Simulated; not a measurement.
# CrTe, PBE: a self-consistent calculation at fixed positions

Program: an electronic-structure code (development build), plane waves with its own PAW datasets. The cell is a known structure type with other elements put in, at an estimated volume. It was generated, and needn't be a real material.

## Input

Lengths are in Å, energies in eV and positions fractional. Keys for the starting density, mixing and convergence are left out.

```yaml
crystal:
  lattice:
    - [0.0, 2.855155, 2.855155]
    - [2.855155, 0.0, 2.855155]
    - [2.855155, 2.855155, 0.0]
  atoms:
    - { symbol: Cr, position: [0.0, 0.0, 0.0] }
    - { symbol: Te, position: [0.25, 0.25, 0.25] }
kpoints:
  mp_grid: { grid: [6, 6, 6], shift: [0.0, 0.0, 0.0] }
magnetization:
  spin_polarized: false
scf:
  occupations: { method: fermi_dirac, width: 0.0898 }
  lower_state_search: "off"
hamiltonian:
  pseudopotentials: { kind: paw }
  xc: pbe
basis:
  ecutwfc: 420
```

## Result

- Free energy: -10356.0164 eV per cell, -5178.0082 eV per atom (its zero depends on the PAW datasets)
- Energy extrapolated to zero smearing: -10355.9372 eV per cell
- Valence electrons: 30
- k-points at the start of the run: 16
- Spin: not polarised

Electrons near each atom are the smooth valence density's integral over a sphere (radii in Å: Cr 1.40, Te 1.40). The spheres may overlap, only waves up to 11 Å⁻¹ are summed, and the values aren't ionic charges.

| Atom | Electrons |
|---|---|
| Cr 1 | 13.60 |
| Te 2 | 14.46 |

Long-wave Fourier components of the smooth valence density, as its integral over the cell times exp(-iG·r), in electrons:

| h k l | d, Å | Re | Im |
|---|---|---|---|
| 0 0 1 | 3.297 | 9.96 | -10.1 |
| 0 1 0 | 3.297 | 9.96 | -10.1 |
| 1 0 0 | 3.297 | 9.96 | -10.1 |
| 1 1 1 | 3.297 | 9.96 | 10.1 |
| 0 1 1 | 2.855 | 0.12 | 0.00 |
| 1 0 1 | 2.855 | 0.12 | 0.00 |
| 1 1 0 | 2.855 | 0.12 | 0.00 |
| 1 2 1 | 2.019 | 12.8 | 0.00 |
| 2 1 1 | 2.019 | 12.8 | 0.00 |
| 0 1 -1 | 2.019 | 12.8 | 0.00 |
| 1 0 -1 | 2.019 | 12.8 | 0.00 |
| 1 1 2 | 2.019 | 12.8 | 0.00 |
| 1 -1 0 | 2.019 | 12.8 | 0.00 |
| 1 1 -1 | 1.722 | 5.53 | -4.74 |

This state isn't known to be the ground state.
